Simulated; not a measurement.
# Ir2KCr, PBE: a self-consistent calculation at fixed positions

Program: an electronic-structure code (development build), plane waves with its own PAW datasets. The cell is a known structure type with other elements put in, then strained and with its atoms displaced. It was generated, and needn't be a real material.

## Input

Lengths are in Å, energies in eV and positions fractional. Keys for the starting density, mixing and convergence are left out.

```yaml
crystal:
  lattice:
    - [3.294162, 0.004209, 0.02041]
    - [-1.643436, 2.927412, 0.009524]
    - [0.037359, -1.908596, 6.597439]
  atoms:
    - { symbol: Ir, position: [0.283905, 0.544592, 0.821687] }
    - { symbol: Ir, position: [0.722034, 0.431759, 0.172986] }
    - { symbol: K, position: [0.524262, 0.029075, 0.511731] }
    - { symbol: Cr, position: [0.989748, 0.002444, 0.004753] }
kpoints:
  mp_grid: { grid: [6, 6, 3], shift: [0.0, 0.0, 0.0] }
magnetization:
  spin_polarized: false
scf:
  occupations: { method: tetrahedron }
  lower_state_search: "off"
hamiltonian:
  pseudopotentials: { kind: paw }
  xc: pbe
basis:
  ecutwfc: 420
```

## Result

- Free energy: -28781.0622 eV per cell, -7195.2656 eV per atom (its zero depends on the PAW datasets)
- Valence electrons: 57
- k-points at the start of the run: 56
- Spin: not polarised

Electrons near each atom are the smooth valence density's integral over a sphere (radii in Å: Ir 1.40, K 1.40, Cr 1.40). The spheres may overlap, only waves up to 11 Å⁻¹ are summed, and the values aren't ionic charges.

| Atom | Electrons |
|---|---|
| Ir 1 | 16.37 |
| Ir 2 | 16.44 |
| K 3 | 8.19 |
| Cr 4 | 15.30 |

Long-wave Fourier components of the smooth valence density, as its integral over the cell times exp(-iG·r), in electrons:

| h k l | d, Å | Re | Im |
|---|---|---|---|
| 0 0 1 | 6.610 | 18.6 | 0.43 |
| 0 0 2 | 3.305 | 2.46 | -1.82 |
| 0 1 -1 | 2.892 | 2.22 | 0.55 |
| 1 0 0 | 2.852 | 0.68 | 1.37 |
| 1 -1 0 | 2.837 | 1.27 | 0.86 |
| 0 1 0 | 2.820 | -3.88 | -2.31 |
| 1 -1 1 | 2.758 | -3.93 | 1.60 |
| 1 0 -1 | 2.748 | -4.16 | 1.11 |
| 0 1 -2 | 2.507 | 25.9 | 0.78 |
| 1 0 1 | 2.505 | 25.1 | -0.69 |
| 1 -1 -1 | 2.478 | 25.0 | -0.13 |
| 0 1 1 | 2.372 | -7.02 | -0.40 |
| 1 -1 2 | 2.329 | -6.40 | 1.20 |
| 1 0 -2 | 2.308 | -6.02 | 1.49 |

This state isn't known to be the ground state.
